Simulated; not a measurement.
# Be2Pd2, PBE with spin-orbit coupling: a self-consistent calculation at fixed positions

Program: an electronic-structure code (development build), plane waves with its own PAW datasets. The cell is strained, with displaced atoms. It was generated, and needn't be a real material.

## Input

Lengths are in Å, energies in eV and positions fractional. Keys for the starting density, mixing and convergence are left out.

```yaml
crystal:
  lattice:
    - [5.574241, -0.015802, 0.018243]
    - [-0.007901, 2.781352, -0.014886]
    - [0.009122, -0.014886, 2.750995]
  atoms:
    - { symbol: Be, position: [0.013656, 0.021786, 0.968673] }
    - { symbol: Be, position: [0.480939, 0.005072, 0.004055] }
    - { symbol: Pd, position: [0.281339, 0.511627, 0.499558], spin: 1, spin_axis: [0.00332, -0.00541, 0.99998] }
    - { symbol: Pd, position: [0.764777, 0.535165, 0.494516], spin: 1, spin_axis: [0.00332, -0.00541, 0.99998] }
kpoints:
  mp_grid: { grid: [3, 6, 6], shift: [0.5, 0.0, 0.5] }
magnetization:
  noncollinear: true
  spin_orbit: true
scf:
  occupations: { method: fermi_dirac }
hamiltonian:
  pseudopotentials: { kind: paw_fr }
  xc: pbe
basis:
  ecutwfc: 420
```

## Result

- Free energy: -14137.3893 eV per cell, -3534.3473 eV per atom (its zero depends on the PAW datasets)
- Energy extrapolated to zero smearing: -14137.3758 eV per cell
- Valence electrons: 40
- k-points at the start of the run: 108
- Spin: spinor wavefunctions, with every site's spin moment under 0.01 μB

Electrons near each atom are the smooth valence density's integral over a sphere (radii in Å: Be 1.31, Pd 1.40). The spheres may overlap, only waves up to 11 Å⁻¹ are summed, and the values aren't ionic charges.

| Atom | Electrons |
|---|---|
| Be 1 | 2.27 |
| Be 2 | 2.57 |
| Pd 3 | 17.80 |
| Pd 4 | 17.62 |

Long-wave Fourier components of the smooth valence density, as its integral over the cell times exp(-iG·r), in electrons:

| h k l | d, Å | Re | Im |
|---|---|---|---|
| 1 0 0 | 5.574 | -1.62 | -0.04 |
| 2 0 0 | 2.787 | -19.9 | 6.31 |
| 0 1 0 | 2.781 | -20.6 | 3.12 |
| 0 0 1 | 2.751 | -20.7 | -0.31 |
| 1 -1 0 | 2.494 | 2.45 | -0.04 |
| 1 1 0 | 2.483 | -0.44 | 0.02 |
| 1 0 1 | 2.473 | 1.29 | -0.16 |
| 1 0 -1 | 2.460 | 0.67 | -0.25 |
| 2 -1 0 | 1.974 | 14.1 | -1.99 |
| 0 1 -1 | 1.966 | 14.1 | -2.36 |
| 2 0 1 | 1.964 | 13.7 | -3.77 |
| 2 1 0 | 1.963 | 13.0 | -6.00 |
| 2 0 -1 | 1.951 | 13.5 | -4.26 |
| 0 1 1 | 1.945 | 14.0 | -1.79 |

This state isn't known to be the ground state.
